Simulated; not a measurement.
# F10K4Sb2, a composed functional: a self-consistent calculation at fixed positions

Program: an electronic-structure code (development build), plane waves with its own PAW datasets. The cell is a slab in vacuum. It was generated, and needn't be a real material.

## Input

Lengths are in Å, energies in eV and positions fractional. Keys for the starting density, mixing and convergence are left out.

```yaml
crystal:
  lattice:
    - [7.475004, 0.0, 0.0]
    - [-0.031215, 6.437288, 0.0]
    - [0.0, 0.0, 21.93487928]
  atoms:
    - { symbol: F, position: [0.831981, 0.030549, 0.4134211] }
    - { symbol: F, position: [0.390935, 0.525094, 0.49911483] }
    - { symbol: F, position: [0.555607, 0.981202, 0.61248932] }
    - { symbol: F, position: [0.035559, 0.475978, 0.55288923] }
    - { symbol: F, position: [0.398238, 0.975816, 0.4961308] }
    - { symbol: F, position: [0.835698, 0.477388, 0.41159357] }
    - { symbol: F, position: [0.03053, 0.031979, 0.55443259] }
    - { symbol: F, position: [0.551921, 0.540005, 0.60880684] }
    - { symbol: K, position: [0.984323, 0.759714, 0.47508037] }
    - { symbol: K, position: [0.247092, 0.251502, 0.43515714] }
    - { symbol: K, position: [0.523573, 0.749775, 0.39151467] }
    - { symbol: K, position: [0.701253, 0.258091, 0.51808682] }
    - { symbol: Sb, position: [0.43979, 0.756926, 0.5603779] }
    - { symbol: Sb, position: [0.145679, 0.260634, 0.6057913] }
    - { symbol: F, position: [0.687321, 0.759332, 0.52162284] }
    - { symbol: F, position: [0.532184, 0.251565, 0.38751068] }
kpoints:
  mp_grid: { grid: [3, 3, 1], shift: [0.5, 0.0, 0.0] }
magnetization:
  spin_polarized: false
scf:
  occupations: { method: fermi_dirac, width: 0.0406 }
  lower_state_search: "off"
hamiltonian:
  pseudopotentials: { kind: paw }
  xc: { exchange: { rpbe: 0.36, rpw86: 0.64 }, correlation: lyp }
efield:
  axis: 3
  dipole_correction: true
  amplitude: -0.094
basis:
  ecutwfc: 420
```

## Result

- Free energy: -27392.3629 eV per cell, -1712.0227 eV per atom (its zero depends on the PAW datasets)
- Energy extrapolated to zero smearing: -27392.3029 eV per cell
- Valence electrons: 136
- k-points at the start of the run: 5
- Spin: not polarised

Electrons near each atom are the smooth valence density's integral over a sphere (radii in Å: F 0.96, K 1.40, Sb 1.40). The spheres may overlap, only waves up to 11 Å⁻¹ are summed, and the values aren't ionic charges.

| Atom | Electrons |
|---|---|
| F 1 | 6.55 |
| F 2 | 6.72 |
| F 3 | 6.68 |
| F 4 | 6.68 |
| F 5 | 6.73 |
| F 6 | 6.55 |
| F 7 | 6.66 |
| F 8 | 6.72 |
| K 9 | 7.90 |
| K 10 | 7.87 |
| K 11 | 7.77 |
| K 12 | 7.79 |
| Sb 13 | 13.43 |
| Sb 14 | 12.92 |
| F 15 | 6.71 |
| F 16 | 6.56 |

Long-wave Fourier components of the smooth valence density, as the integral over the cell of the density times exp(-iG·r), in electrons:

| h k l | d, Å | Re | Im |
|---|---|---|---|
| 0 0 1 | 21.935 | -120 | 7.53 |
| 0 0 2 | 10.967 | 78.5 | -12.7 |
| 1 0 0 | 7.475 | -19.3 | -0.34 |
| 0 0 3 | 7.312 | -29.2 | 14.5 |
| 1 0 1 | 7.075 | 24.8 | 0.81 |
| 1 0 -1 | 7.075 | 6.12 | 0.35 |
| 0 1 0 | 6.437 | 0.12 | -0.28 |
| 0 1 1 | 6.177 | -0.86 | -1.98 |
| 0 1 -1 | 6.177 | 0.53 | -1.91 |
| 1 0 2 | 6.177 | -20.8 | -0.52 |
| 1 0 -2 | 6.177 | 8.32 | -1.86 |
| 0 1 2 | 5.552 | 2.78 | 7.61 |
| 0 1 -2 | 5.552 | -2.19 | 7.16 |
| 0 0 4 | 5.484 | -9.73 | -13.7 |

This state isn't known to be the ground state.
